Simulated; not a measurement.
# Br2Te4Ga2, a composed functional: a self-consistent calculation at fixed positions

Program: an electronic-structure code (development build), plane waves with its own PAW datasets. The cell is a known structure type with other elements put in, at an estimated volume. It was generated, and needn't be a real material.

## Input

Lengths are in Å, energies in eV and positions fractional. Keys for the starting density, mixing and convergence are left out.

```yaml
crystal:
  lattice:
    - [0.0, 6.536302, 0.0]
    - [6.536302, 0.0, 0.0]
    - [3.268151, 3.268151, -6.205745]
  atoms:
    - { symbol: Br, position: [0.0, 0.0, 0.0] }
    - { symbol: Br, position: [0.75, 0.25, 0.5] }
    - { symbol: Te, position: [0.375, 0.385, 0.75] }
    - { symbol: Te, position: [0.615, 0.125, 0.25] }
    - { symbol: Te, position: [0.875, 0.865, 0.75] }
    - { symbol: Te, position: [0.135, 0.625, 0.25] }
    - { symbol: Ga, position: [0.5, 0.5, 0.0] }
    - { symbol: Ga, position: [0.25, 0.75, 0.5] }
kpoints:
  mp_grid: { grid: [3, 3, 3], shift: [0.0, 0.0, 0.5] }
magnetization:
  spin_polarized: false
scf:
  occupations: { method: gaussian, width: 0.0961 }
  lower_state_search: "off"
hamiltonian:
  pseudopotentials: { kind: paw }
  xc: { exchange: r2scan, correlation: pbe }
basis:
  ecutwfc: 500
```

## Result

- Free energy: -41138.2659 eV per cell, -5142.2832 eV per atom (its zero depends on the PAW datasets)
- Energy extrapolated to zero smearing: -41138.2597 eV per cell
- Valence electrons: 104
- k-points at the start of the run: 6
- Spin: not polarised

Electrons near each atom are the smooth valence density's integral over a sphere (radii in Å: Br 1.40, Te 1.40, Ga 1.40). The spheres may overlap, only waves up to 11 Å⁻¹ are summed, and the values aren't ionic charges.

| Atom | Electrons |
|---|---|
| Br 1 | 6.12 |
| Br 2 | 6.12 |
| Te 3 | 14.05 |
| Te 4 | 14.05 |
| Te 5 | 14.05 |
| Te 6 | 14.05 |
| Ga 7 | 11.80 |
| Ga 8 | 11.80 |

Long-wave Fourier components of the smooth valence density, as its integral over the cell times exp(-iG·r), in electrons:

| h k l | d, Å | Re | Im |
|---|---|---|---|
| 0 1 0 | 5.783 | -7.19 | 7.19 |
| 0 1 1 | 5.783 | -7.19 | -7.19 |
| 1 0 0 | 5.783 | -7.19 | -7.19 |
| 1 0 1 | 5.783 | -7.19 | 7.19 |
| 1 1 0 | 3.707 | 27.7 | 43.8 |
| 1 1 2 | 3.707 | 27.7 | -43.8 |
| 1 -1 1 | 3.707 | 27.7 | 43.8 |
| 1 -1 -1 | 3.707 | 27.7 | -43.8 |
| 0 1 2 | 3.496 | -5.16 | 5.16 |
| 0 1 -1 | 3.496 | -5.16 | -5.16 |
| 1 0 2 | 3.496 | -5.16 | -5.16 |
| 1 0 -1 | 3.496 | -5.16 | 5.16 |
| 0 2 1 | 3.268 | -14.5 | 0.00 |
| 2 0 1 | 3.268 | -14.5 | 0.00 |

This state isn't known to be the ground state.
